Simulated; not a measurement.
# Ti4Ga2O8, BLYP: a self-consistent calculation at fixed positions

Program: an electronic-structure code (development build), plane waves with its own PAW datasets. The cell is a known structure type with other elements put in, at an estimated volume. It was generated, and needn't be a real material.

## Input

Lengths are in Å, energies in eV and positions fractional. Keys for the starting density, mixing and convergence are left out.

```yaml
crystal:
  lattice:
    - [0.0, 4.36211405, 4.36211405]
    - [4.36211405, 0.0, 4.36211405]
    - [4.36211405, 4.36211405, 0.0]
  atoms:
    - { symbol: Ti, position: [0.625, 0.625, 0.625] }
    - { symbol: Ti, position: [0.125, 0.625, 0.625] }
    - { symbol: Ti, position: [0.625, 0.625, 0.125] }
    - { symbol: Ti, position: [0.625, 0.125, 0.625] }
    - { symbol: Ga, position: [0.0, 0.0, 0.0] }
    - { symbol: Ga, position: [0.25, 0.25, 0.25] }
    - { symbol: O, position: [0.3654, 0.3654, 0.3654] }
    - { symbol: O, position: [0.3462, 0.8846, 0.8846] }
    - { symbol: O, position: [0.3654, 0.3654, 0.9038] }
    - { symbol: O, position: [0.8846, 0.3462, 0.8846] }
    - { symbol: O, position: [0.9038, 0.3654, 0.3654] }
    - { symbol: O, position: [0.8846, 0.8846, 0.8846] }
    - { symbol: O, position: [0.3654, 0.9038, 0.3654] }
    - { symbol: O, position: [0.8846, 0.8846, 0.3462] }
kpoints:
  mp_grid: { grid: [4, 4, 4], shift: [0.0, 0.0, 0.0] }
magnetization:
  spin_polarized: false
scf:
  occupations: { method: tetrahedron }
  lower_state_search: "off"
hamiltonian:
  pseudopotentials: { kind: paw }
  xc: blyp
basis:
  ecutwfc: 420
```

## Result

- Free energy: -22175.1341 eV per cell, -1583.9382 eV per atom (its zero depends on the PAW datasets)
- Valence electrons: 122
- k-points at the start of the run: 8
- Spin: not polarised

Electrons near each atom are the smooth valence density's integral over a sphere (radii in Å: Ti 1.40, Ga 1.40, O 0.95). The spheres may overlap, only waves up to 11 Å⁻¹ are summed, and the values aren't ionic charges.

| Atom | Electrons |
|---|---|
| Ti 1 | 10.77 |
| Ti 2 | 10.77 |
| Ti 3 | 10.77 |
| Ti 4 | 10.77 |
| Ga 5 | 14.39 |
| Ga 6 | 14.39 |
| O 7 | 5.76 |
| O 8 | 5.76 |
| O 9 | 5.76 |
| O 10 | 5.76 |
| O 11 | 5.76 |
| O 12 | 5.76 |
| O 13 | 5.76 |
| O 14 | 5.76 |

Long-wave Fourier components of the smooth valence density, as its integral over the cell times exp(-iG·r), in electrons:

| h k l | d, Å | Re | Im |
|---|---|---|---|
| 0 0 1 | 5.037 | 0.15 | -0.15 |
| 0 1 0 | 5.037 | 0.15 | -0.15 |
| 1 0 0 | 5.037 | 0.15 | -0.15 |
| 1 1 1 | 5.037 | 0.15 | 0.15 |
| 0 1 -1 | 3.084 | 18.8 | 0.00 |
| 1 0 -1 | 3.084 | 18.8 | 0.00 |
| 1 1 2 | 3.084 | 18.8 | 0.00 |
| 1 -1 0 | 3.084 | 18.8 | 0.00 |
| 1 2 1 | 3.084 | 18.8 | 0.00 |
| 2 1 1 | 3.084 | 18.8 | 0.00 |
| 0 1 2 | 2.631 | 18.3 | 18.3 |
| 0 2 1 | 2.631 | 18.3 | 18.3 |
| 1 0 2 | 2.631 | 18.3 | 18.3 |
| 1 1 -1 | 2.631 | 18.3 | -18.3 |

This state isn't known to be the ground state.
